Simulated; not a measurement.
# Br2Se6, PBE: a self-consistent calculation at fixed positions

Program: an electronic-structure code (development build), plane waves with its own PAW datasets. The cell is a known structure type with other elements put in, then strained and with its atoms displaced. It was generated, and needn't be a real material.

## Input

Lengths are in Å, energies in eV and positions fractional. Keys for the starting density, mixing and convergence are left out.

```yaml
crystal:
  lattice:
    - [5.986284, -0.071288, 0.011527]
    - [-0.05253, 4.35305, 0.145957]
    - [-1.251917, 0.345385, 9.228321]
  atoms:
    - { symbol: Br, position: [0.315631, 0.29332, 0.174482] }
    - { symbol: Br, position: [0.700068, 0.739138, 0.793585] }
    - { symbol: Se, position: [0.495384, 0.253155, 0.656351] }
    - { symbol: Se, position: [0.489683, 0.718759, 0.326221] }
    - { symbol: Se, position: [0.754763, 0.27769, 0.049041] }
    - { symbol: Se, position: [0.246885, 0.781713, 0.956459] }
    - { symbol: Se, position: [0.86115, 0.250157, 0.628675] }
    - { symbol: Se, position: [0.089704, 0.760739, 0.357276] }
kpoints:
  mp_grid: { grid: [3, 4, 2], shift: [0.5, 0.5, 0.5] }
magnetization:
  spin_polarized: false
scf:
  occupations: { method: fermi_dirac, width: 0.0149 }
  lower_state_search: "off"
hamiltonian:
  pseudopotentials: { kind: paw }
  xc: pbe
basis:
  ecutwfc: 420
```

## Result

- Free energy: -38373.6586 eV per cell, -4796.7073 eV per atom (its zero depends on the PAW datasets)
- Energy extrapolated to zero smearing: -38373.6538 eV per cell
- Valence electrons: 110
- k-points at the start of the run: 12
- Spin: not polarised

Electrons near each atom are the smooth valence density's integral over a sphere (radii in Å: Br 1.40, Se 1.40). The spheres may overlap, only waves up to 11 Å⁻¹ are summed, and the values aren't ionic charges.

| Atom | Electrons |
|---|---|
| Br 1 | 5.88 |
| Br 2 | 5.88 |
| Se 3 | 14.91 |
| Se 4 | 14.75 |
| Se 5 | 14.54 |
| Se 6 | 14.59 |
| Se 7 | 14.89 |
| Se 8 | 14.71 |

Long-wave Fourier components of the smooth valence density, as its integral over the cell times exp(-iG·r), in electrons:

| h k l | d, Å | Re | Im |
|---|---|---|---|
| 0 0 1 | 9.214 | -1.63 | -1.78 |
| 1 0 0 | 5.933 | -10.3 | 2.21 |
| 1 0 -1 | 5.317 | 14.8 | -1.18 |
| 1 0 1 | 4.714 | -14.2 | -4.57 |
| 0 0 2 | 4.607 | -0.62 | -3.79 |
| 0 1 0 | 4.344 | -3.08 | -0.10 |
| 0 1 1 | 4.039 | 26.2 | 4.93 |
| 1 0 -2 | 3.896 | -13.5 | -4.19 |
| 0 1 -1 | 3.828 | -24.8 | -1.68 |
| 1 -1 0 | 3.530 | -29.1 | -6.86 |
| 1 1 0 | 3.481 | 36.1 | -1.24 |
| 1 -1 -1 | 3.455 | -16.4 | 0.75 |
| 1 0 2 | 3.427 | 34.8 | 3.99 |
| 1 1 -1 | 3.280 | 11.9 | -2.84 |

This state isn't known to be the ground state.
